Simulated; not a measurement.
# Cs2SiAgCl6, PBE with spin-orbit coupling: a self-consistent calculation at fixed positions

Program: an electronic-structure code (development build), plane waves with its own PAW datasets. The cell is a known structure type with other elements put in, at an estimated volume. It was generated, and needn't be a real material.

## Input

Lengths are in Å, energies in eV and positions fractional. Keys for the starting density, mixing and convergence are left out.

```yaml
crystal:
  lattice:
    - [0.0, 5.269832, 5.269832]
    - [5.269832, 0.0, 5.269832]
    - [5.269832, 5.269832, 0.0]
  atoms:
    - { symbol: Cs, position: [0.25, 0.25, 0.25] }
    - { symbol: Cs, position: [0.75, 0.75, 0.75] }
    - { symbol: Si, position: [0.0, 0.0, 0.0] }
    - { symbol: Ag, position: [0.5, 0.5, 0.5] }
    - { symbol: Cl, position: [0.75373, 0.24627, 0.24627] }
    - { symbol: Cl, position: [0.24627, 0.75373, 0.24627] }
    - { symbol: Cl, position: [0.24627, 0.75373, 0.75373] }
    - { symbol: Cl, position: [0.75373, 0.24627, 0.75373] }
    - { symbol: Cl, position: [0.24627, 0.24627, 0.75373] }
    - { symbol: Cl, position: [0.75373, 0.75373, 0.24627] }
kpoints:
  mp_grid: { grid: [3, 3, 3], shift: [0.0, 0.0, 0.0] }
magnetization:
  noncollinear: true
  spin_orbit: true
scf:
  occupations: { method: fermi_dirac }
hamiltonian:
  pseudopotentials: { kind: paw_fr }
  xc: pbe
basis:
  ecutwfc: 420
```

## Result

- Free energy: -26067.8691 eV per cell, -2606.7869 eV per atom (its zero depends on the PAW datasets)
- Energy extrapolated to zero smearing: -26067.8413 eV per cell
- Valence electrons: 83
- k-points at the start of the run: 4
- Spin: spinor wavefunctions, with every site's spin moment under 0.01 μB

Electrons near each atom are the smooth valence density's integral over a sphere (radii in Å: Cs 1.40, Si 1.40, Ag 1.40, Cl 1.28). The spheres may overlap, only waves up to 11 Å⁻¹ are summed, and the values aren't ionic charges.

| Atom | Electrons |
|---|---|
| Cs 1 | 6.68 |
| Cs 2 | 6.68 |
| Si 3 | 2.69 |
| Ag 4 | 17.86 |
| Cl 5 | 6.17 |
| Cl 6 | 6.17 |
| Cl 7 | 6.17 |
| Cl 8 | 6.17 |
| Cl 9 | 6.17 |
| Cl 10 | 6.17 |

Long-wave Fourier components of the smooth valence density, as its integral over the cell times exp(-iG·r), in electrons:

| h k l | d, Å | Re | Im |
|---|---|---|---|
| 0 0 1 | 6.085 | -13.4 | 0.00 |
| 0 1 0 | 6.085 | -13.4 | 0.00 |
| 1 0 0 | 6.085 | -13.4 | 0.00 |
| 1 1 1 | 6.085 | -13.4 | 0.00 |
| 0 1 1 | 5.270 | 18.0 | 0.00 |
| 1 0 1 | 5.270 | 18.0 | 0.00 |
| 1 1 0 | 5.270 | 18.0 | 0.00 |
| 0 1 -1 | 3.726 | 15.3 | 0.00 |
| 1 0 -1 | 3.726 | 15.3 | 0.00 |
| 1 1 2 | 3.726 | 15.3 | 0.00 |
| 1 2 1 | 3.726 | 15.3 | 0.00 |
| 1 -1 0 | 3.726 | 15.3 | 0.00 |
| 2 1 1 | 3.726 | 15.3 | 0.00 |
| 0 1 2 | 3.178 | -12.3 | 0.00 |

This state isn't known to be the ground state.
